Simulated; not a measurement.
# IrCo, HSE06: a self-consistent calculation at fixed positions

Program: an electronic-structure code (development build), plane waves with its own PAW datasets. The cell is a known structure type with other elements put in, then strained and with its atoms displaced. It was generated, and needn't be a real material.

## Input

Lengths are in Å, energies in eV and positions fractional. Keys for the starting density, mixing and convergence are left out.

```yaml
crystal:
  lattice:
    - [2.9418, 0.012947, 0.004307]
    - [0.012947, 2.934863, -0.010735]
    - [0.004307, -0.010735, 2.914337]
  atoms:
    - { symbol: Ir, position: [0.017215, 0.01801, 0.985742], spin: 1.0 }
    - { symbol: Co, position: [0.515757, 0.560177, 0.499045], spin: -3.0 }
kpoints:
  mp_grid: { grid: [6, 6, 6], shift: [0, 0, 0] }
magnetization:
  spin_polarized: true
scf:
  occupations: { method: fermi_dirac }
hamiltonian:
  pseudopotentials: { kind: paw }
  xc: hse06
basis:
  ecutwfc: 420
```

## Result

- Free energy: -17061.1917 eV per cell, -8530.5959 eV per atom (its zero depends on the PAW datasets)
- Energy extrapolated to zero smearing: -17061.1829 eV per cell
- Valence electrons: 34
- k-points at the start of the run: 112
- Spin: collinear
- Total spin moment of the cell: about -3.5 μB

Electrons near each atom are the smooth valence density's integral over a sphere (radii in Å: Ir 1.40, Co 1.39). The spheres may overlap, only waves up to 11 Å⁻¹ are summed, and the values aren't ionic charges. The spin moments are the program's own, from other spheres that don't overlap.

| Atom | Electrons | Spin moment, μB |
|---|---|---|
| Ir 1 | 16.33 | -1.06 |
| Co 2 | 17.11 | -2.43 |

Long-wave Fourier components of the smooth valence density, as its integral over the cell times exp(-iG·r), in electrons:

| h k l | d, Å | Re | Im |
|---|---|---|---|
| 1 0 0 | 2.942 | -2.64 | 0.17 |
| 0 1 0 | 2.935 | -1.84 | 3.50 |
| 0 0 1 | 2.914 | -2.72 | 0.80 |
| 1 1 0 | 2.087 | 14.7 | -5.87 |
| 0 1 -1 | 2.075 | 15.0 | -4.90 |
| 1 0 1 | 2.073 | 15.8 | -1.02 |
| 1 -1 0 | 2.068 | 15.4 | 2.73 |
| 1 0 -1 | 2.067 | 15.6 | -2.20 |
| 0 1 1 | 2.060 | 15.0 | -3.69 |
| 1 1 -1 | 1.699 | -3.43 | 2.58 |
| 1 1 1 | 1.694 | -3.33 | 3.19 |
| 1 -1 1 | 1.693 | -3.87 | -1.92 |
| 1 -1 -1 | 1.681 | -3.91 | -2.52 |
| 2 0 0 | 1.471 | 9.35 | -1.93 |

This state isn't known to be the ground state.
